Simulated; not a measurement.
# Cs6Br6F24, r2SCAN: a self-consistent calculation at fixed positions

Program: an electronic-structure code (development build), plane waves with its own PAW datasets. The cell is a slab in vacuum. It was generated, and needn't be a real material.

## Input

Lengths are in Å, energies in eV and positions fractional. Keys for the starting density, mixing and convergence are left out.

```yaml
crystal:
  lattice:
    - [5.719227, 0.0, 0.0]
    - [-0.491324, -6.609792, 0.0]
    - [0.0, 0.0, 34.20005219]
  atoms:
    - { symbol: Cs, position: [0.580188, 0.577983, 0.35371228] }
    - { symbol: Cs, position: [0.127606, 0.089833, 0.5347363] }
    - { symbol: Cs, position: [0.701326, 0.618181, 0.71389099] }
    - { symbol: Cs, position: [0.080592, 0.036368, 0.32698713] }
    - { symbol: Cs, position: [0.669799, 0.610158, 0.50936736] }
    - { symbol: Cs, position: [0.192009, 0.128715, 0.68588133] }
    - { symbol: Br, position: [0.070776, 0.531171, 0.24925375] }
    - { symbol: Br, position: [0.617011, 0.098573, 0.43092996] }
    - { symbol: Br, position: [0.175434, 0.601143, 0.61380602] }
    - { symbol: Br, position: [0.566404, 0.052287, 0.25790413] }
    - { symbol: Br, position: [0.099086, 0.565876, 0.43354995] }
    - { symbol: Br, position: [0.683517, 0.134234, 0.61138126] }
    - { symbol: F, position: [0.08857, 0.577181, 0.30996538] }
    - { symbol: F, position: [0.615983, 0.108721, 0.49132111] }
    - { symbol: F, position: [0.198642, 0.641137, 0.67100274] }
    - { symbol: F, position: [0.617007, 0.083734, 0.37482944] }
    - { symbol: F, position: [0.117764, 0.619022, 0.55775993] }
    - { symbol: F, position: [0.704112, 0.132765, 0.73117362] }
    - { symbol: F, position: [0.096743, 0.762693, 0.39365141] }
    - { symbol: F, position: [0.622527, 0.287143, 0.57256769] }
    - { symbol: F, position: [0.211188, 0.821746, 0.74741187] }
    - { symbol: F, position: [0.086673, 0.365822, 0.39155922] }
    - { symbol: F, position: [0.676039, 0.920243, 0.57483438] }
    - { symbol: F, position: [0.200855, 0.427531, 0.75146237] }
    - { symbol: F, position: [0.607209, 0.882781, 0.29040052] }
    - { symbol: F, position: [0.132087, 0.411727, 0.46880281] }
    - { symbol: F, position: [0.664819, 0.947897, 0.65110875] }
    - { symbol: F, position: [0.585259, 0.267558, 0.29486824] }
    - { symbol: F, position: [0.130816, 0.805392, 0.47087687] }
    - { symbol: F, position: [0.684753, 0.296802, 0.6534696] }
    - { symbol: F, position: [0.058282, 0.844982, 0.24853763] }
    - { symbol: F, position: [0.620087, 0.379959, 0.42971973] }
    - { symbol: F, position: [0.13694, 0.895998, 0.61087764] }
    - { symbol: F, position: [0.045925, 0.268736, 0.24993272] }
    - { symbol: F, position: [0.593537, 0.805713, 0.43139124] }
    - { symbol: F, position: [0.187883, 0.341269, 0.61294651] }
kpoints:
  mp_grid: { grid: [3, 3, 1], shift: [0.0, 0.0, 0.0] }
magnetization:
  spin_polarized: false
scf:
  occupations: { method: fermi_dirac }
  lower_state_search: "off"
hamiltonian:
  pseudopotentials: { kind: paw }
  xc: r2scan
efield:
  axis: 3
  dipole_correction: true
basis:
  ecutwfc: 500
```

## Result

- Free energy: -70286.9207 eV per cell, -1952.4145 eV per atom (its zero depends on the PAW datasets)
- Energy extrapolated to zero smearing: -70286.5432 eV per cell
- Valence electrons: 264
- k-points at the start of the run: 5
- Spin: not polarised

Electrons near each atom are the smooth valence density's integral over a sphere (radii in Å: Cs 1.40, Br 1.40, F 0.96). The spheres may overlap, only waves up to 11 Å⁻¹ are summed, and the values aren't ionic charges.

| Atom | Electrons |
|---|---|
| Cs 1 | 6.69 |
| Cs 2 | 6.69 |
| Cs 3 | 6.67 |
| Cs 4 | 6.69 |
| Cs 5 | 6.69 |
| Cs 6 | 6.69 |
| Br 7 | 6.47 |
| Br 8 | 6.41 |
| Br 9 | 6.78 |
| Br 10 | 7.06 |
| Br 11 | 7.47 |
| Br 12 | 7.47 |
| F 13 | 6.62 |
| F 14 | 6.64 |
| F 15 | 6.64 |
| F 16 | 6.67 |
| F 17 | 6.69 |
| F 18 | 6.48 |
| F 19 | 6.74 |
| F 20 | 6.81 |
| F 21 | 6.45 |
| F 22 | 6.67 |
| F 23 | 6.72 |
| F 24 | 6.44 |
| F 25 | 6.84 |
| F 26 | 6.90 |
| F 27 | 6.73 |
| F 28 | 6.68 |
| F 29 | 6.66 |
| F 30 | 6.74 |
| F 31 | 6.65 |
| F 32 | 6.71 |
| F 33 | 6.69 |
| F 34 | 6.76 |
| F 35 | 6.68 |
| F 36 | 6.79 |

Long-wave Fourier components of the smooth valence density, as its integral over the cell times exp(-iG·r), in electrons:

| h k l | d, Å | Re | Im |
|---|---|---|---|
| 0 0 1 | 34.200 | -153 | -6.47 |
| 0 0 2 | 17.100 | -19.6 | -2.97 |
| 0 0 3 | 11.400 | 46.8 | 7.99 |
| 0 0 4 | 8.550 | 12.6 | 7.72 |
| 0 0 5 | 6.840 | -4.92 | -23.1 |
| 0 1 0 | 6.610 | 4.53 | -2.91 |
| 0 1 1 | 6.490 | 1.07 | 1.28 |
| 0 1 -1 | 6.490 | -3.24 | 0.90 |
| 0 1 2 | 6.165 | -10.9 | -6.64 |
| 0 1 -2 | 6.165 | 1.37 | 11.8 |
| 0 1 3 | 5.718 | 12.4 | 11.0 |
| 0 1 -3 | 5.718 | -2.07 | -20.0 |
| 1 0 0 | 5.704 | 11.6 | -4.85 |
| 0 0 6 | 5.700 | -40.7 | 18.5 |

This state isn't known to be the ground state.
